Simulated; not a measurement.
# LaNi5, revPBE with spin-orbit coupling: a self-consistent calculation at fixed positions

Program: an electronic-structure code (development build), plane waves with its own PAW datasets. The cell is strained, with displaced atoms. It was generated, and needn't be a real material.

## Input

Lengths are in Å, energies in eV and positions fractional. Keys for the starting density, mixing and convergence are left out.

```yaml
crystal:
  lattice:
    - [5.109905, -0.008549, 0.006467]
    - [-2.562356, 4.422853, 0.001002]
    - [0.005224, 0.00395, 4.125806]
  atoms:
    - { symbol: La, position: [0.979777, 0.99582, 0.996229] }
    - { symbol: Ni, position: [0.331052, 0.655776, 0.017136] }
    - { symbol: Ni, position: [0.685129, 0.354613, 0.026379] }
    - { symbol: Ni, position: [0.475871, 0.006524, 0.50944] }
    - { symbol: Ni, position: [0.501303, 0.499796, 0.464775] }
    - { symbol: Ni, position: [0.020805, 0.507094, 0.5348] }
kpoints:
  mp_grid: { grid: [4, 4, 4], shift: [0.5, 0.0, 0.5] }
magnetization:
  noncollinear: true
  spin_orbit: true
scf:
  occupations: { method: fermi_dirac }
hamiltonian:
  pseudopotentials: { kind: paw_fr }
  xc: revpbe
basis:
  ecutwfc: 420
```

## Result

- Free energy: -35481.6530 eV per cell, -5913.6088 eV per atom (its zero depends on the PAW datasets)
- Energy extrapolated to zero smearing: -35481.5055 eV per cell
- Valence electrons: 101
- k-points at the start of the run: 32
- Spin: spinor wavefunctions, with every site's spin moment under 0.01 μB

Electrons near each atom are the smooth valence density's integral over a sphere (radii in Å: La 1.40, Ni 1.38). The spheres may overlap, only waves up to 11 Å⁻¹ are summed, and the values aren't ionic charges.

| Atom | Electrons |
|---|---|
| La 1 | 8.30 |
| Ni 2 | 17.69 |
| Ni 3 | 17.68 |
| Ni 4 | 17.62 |
| Ni 5 | 17.68 |
| Ni 6 | 17.67 |

Long-wave Fourier components of the smooth valence density, as its integral over the cell times exp(-iG·r), in electrons:

| h k l | d, Å | Re | Im |
|---|---|---|---|
| 1 -1 0 | 4.430 | -23.5 | -0.86 |
| 0 1 0 | 4.419 | -27.4 | 0.81 |
| 1 0 0 | 4.417 | -22.9 | -2.74 |
| 0 0 1 | 4.126 | -8.64 | -3.18 |
| 1 -1 1 | 3.021 | 3.91 | -2.57 |
| 1 0 1 | 3.020 | 6.98 | 11.6 |
| 0 1 1 | 3.018 | 0.58 | 3.84 |
| 1 -1 -1 | 3.017 | 5.51 | 7.22 |
| 0 1 -1 | 3.013 | 1.92 | -2.45 |
| 1 0 -1 | 3.010 | 4.32 | -2.13 |
| 1 -2 0 | 2.556 | 15.4 | -2.69 |
| 2 -1 0 | 2.555 | 14.7 | 6.03 |
| 1 1 0 | 2.548 | 15.0 | -0.89 |
| 2 -2 0 | 2.215 | 22.2 | 2.95 |

A later search on this cell and these settings reached a state 3.3 meV per atom lower, so the state above isn't the ground state.
